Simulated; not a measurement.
# Cl8Pa2, a composed functional: a self-consistent calculation at fixed positions

Program: an electronic-structure code (development build), plane waves with its own PAW datasets. The cell is a known structure type with other elements put in, at an estimated volume. It was generated, and needn't be a real material.

## Input

Lengths are in Å, energies in eV and positions fractional. Keys for the starting density, mixing and convergence are left out.

```yaml
crystal:
  lattice:
    - [-4.143857, 4.143857, 3.736703]
    - [4.143857, -4.143857, 3.736703]
    - [4.143857, 4.143857, -3.736703]
  atoms:
    - { symbol: Cl, position: [0.361, 0.804, 0.557] }
    - { symbol: Cl, position: [0.804, 0.747, 0.443] }
    - { symbol: Cl, position: [0.747, 0.804, 0.943] }
    - { symbol: Cl, position: [0.804, 0.361, 0.057] }
    - { symbol: Cl, position: [0.639, 0.196, 0.443] }
    - { symbol: Cl, position: [0.196, 0.639, 0.943] }
    - { symbol: Cl, position: [0.253, 0.196, 0.057] }
    - { symbol: Cl, position: [0.196, 0.253, 0.557] }
    - { symbol: Pa, position: [0.125, 0.875, 0.25] }
    - { symbol: Pa, position: [0.875, 0.125, 0.75] }
kpoints:
  mp_grid: { grid: [3, 3, 3], shift: [0.0, 0.0, 0.0] }
magnetization:
  spin_polarized: false
scf:
  occupations: { method: fermi_dirac, width: 0.021 }
  lower_state_search: "off"
hamiltonian:
  pseudopotentials: { kind: paw }
  xc: { exchange: { pbe: 0.53, b88: 0.47 }, correlation: pbe }
basis:
  ecutwfc: 420
```

## Result

- Free energy: -36012.3461 eV per cell, -3601.2346 eV per atom (its zero depends on the PAW datasets)
- Energy extrapolated to zero smearing: -36012.3169 eV per cell
- Valence electrons: 82
- k-points at the start of the run: 6
- Spin: not polarised

Electrons near each atom are the smooth valence density's integral over a sphere (radii in Å: Cl 1.28, Pa 1.40). The spheres may overlap, only waves up to 11 Å⁻¹ are summed, and the values aren't ionic charges.

| Atom | Electrons |
|---|---|
| Cl 1 | 6.28 |
| Cl 2 | 6.28 |
| Cl 3 | 6.28 |
| Cl 4 | 6.28 |
| Cl 5 | 6.28 |
| Cl 6 | 6.28 |
| Cl 7 | 6.28 |
| Cl 8 | 6.28 |
| Pa 9 | 9.72 |
| Pa 10 | 9.72 |

Long-wave Fourier components of the smooth valence density, as its integral over the cell times exp(-iG·r), in electrons:

| h k l | d, Å | Re | Im |
|---|---|---|---|
| 0 1 0 | 5.550 | 13.0 | 0.00 |
| 0 1 -1 | 5.550 | -13.0 | 0.00 |
| 1 0 0 | 5.550 | 13.0 | 0.00 |
| 1 0 -1 | 5.550 | 13.0 | 0.00 |
| 1 -1 -1 | 4.144 | 19.1 | 0.00 |
| 1 -1 1 | 4.144 | -19.1 | 0.00 |
| 2 -1 -1 | 3.321 | -1.46 | 0.00 |
| 0 1 1 | 3.321 | -1.46 | 0.00 |
| 0 1 -2 | 3.321 | 1.46 | 0.00 |
| 1 0 1 | 3.321 | 1.46 | 0.00 |
| 1 0 -2 | 3.321 | 1.46 | 0.00 |
| 1 -2 0 | 3.321 | 1.46 | 0.00 |
| 1 -2 1 | 3.321 | 1.46 | 0.00 |
| 2 -1 0 | 3.321 | 1.46 | 0.00 |

This state isn't known to be the ground state.
